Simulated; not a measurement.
# UCr2O6, r2SCAN +U: a self-consistent calculation at fixed positions

Program: an electronic-structure code (development build), plane waves with its own PAW datasets. The cell matches entry 1008003 of the Crystallography Open Database, at 1.049 times its volume per atom.

## Input

Lengths are in Å, energies in eV and positions fractional. Keys for the starting density, mixing and convergence are left out.

```yaml
crystal:
  lattice:
    - [5.07043, 0.0, 0.0]
    - [-2.535215, 4.391125, 0.0]
    - [0.0, 0.0, 4.696499]
  atoms:
    - { symbol: U, position: [0.0, 0.0, 0.0], spin: 2.0 }
    - { symbol: Cr, position: [0.3333, 0.6667, 0.5], spin: 3.0 }
    - { symbol: Cr, position: [0.6667, 0.3333, 0.5], spin: -3.0 }
    - { symbol: O, position: [0.3405, 0.0, 0.2647], spin: 0.0 }
    - { symbol: O, position: [0.0, 0.3405, 0.2647], spin: 0.0 }
    - { symbol: O, position: [0.6595, 0.6595, 0.2647], spin: 0.0 }
    - { symbol: O, position: [0.0, 0.6595, 0.7353], spin: 0.0 }
    - { symbol: O, position: [0.6595, 0.0, 0.7353], spin: 0.0 }
    - { symbol: O, position: [0.3405, 0.3405, 0.7353], spin: 0.0 }
kpoints:
  mp_grid: { grid: [4, 4, 4], shift: [0.0, 0.0, 0.0] }
magnetization:
  spin_polarized: true
scf:
  occupations: { method: tetrahedron }
hamiltonian:
  pseudopotentials: { kind: paw }
  xc: r2scan
  hubbard:
    projectors: all-electron-ortho-atomic
    sites:
      - { species: Cr, l: d, u_eff: 2.53 }
      - { species: U, l: f, u_eff: 3.98 }
      - { species: O, l: p, u_eff: 0.0 }
    v: [{ species: [Cr, O], l: [d, p], v: 0.65, r_cut: 2.405 }]
basis:
  ecutwfc: 500
```

## Result

- Free energy: -24280.1867 eV per cell, -2697.7985 eV per atom (its zero depends on the PAW datasets)
- Valence electrons: 78
- k-points at the start of the run: 24
- Spin: collinear
- Total spin moment of the cell: about 0.0 μB

Electrons near each atom are the smooth valence density's integral over a sphere (radii in Å: U 1.40, Cr 1.40, O 0.95). The spheres may overlap, only waves up to 11 Å⁻¹ are summed, and the values aren't ionic charges. The spin moments are the program's own, from other spheres that don't overlap.

| Atom | Electrons | Spin moment, μB |
|---|---|---|
| U 1 | 11.06 | 0.00 |
| Cr 2 | 13.85 | 2.43 |
| Cr 3 | 13.85 | -2.43 |
| O 4 | 5.77 | 0.00 |
| O 5 | 5.77 | 0.00 |
| O 6 | 5.77 | 0.00 |
| O 7 | 5.77 | 0.00 |
| O 8 | 5.77 | 0.00 |
| O 9 | 5.77 | 0.00 |

Long-wave Fourier components of the smooth valence density, as the integral over the cell of the density times exp(-iG·r), in electrons:

| h k l | d, Å | Re | Im |
|---|---|---|---|
| 0 0 1 | 4.697 | -16.9 | 0.00 |
| 1 0 0 | 4.391 | -3.54 | 0.00 |
| 0 1 0 | 4.391 | -3.54 | 0.00 |
| 1 -1 0 | 4.391 | -3.55 | 0.00 |
| 1 0 1 | 3.208 | 15.4 | 0.00 |
| 1 0 -1 | 3.208 | 15.4 | 0.00 |
| 0 1 1 | 3.208 | 15.4 | 0.00 |
| 0 1 -1 | 3.208 | 15.4 | 0.00 |
| 1 -1 1 | 3.208 | 15.4 | 0.00 |
| 1 -1 -1 | 3.208 | 15.4 | 0.00 |
| 1 1 0 | 2.535 | 8.33 | 0.00 |
| 2 -1 0 | 2.535 | 8.33 | 0.00 |
| 1 -2 0 | 2.535 | 8.33 | 0.00 |
| 0 0 2 | 2.348 | -3.16 | 0.00 |

This state isn't known to be the ground state. An open f shell has many self-consistent states, and a run often ends in a higher one.
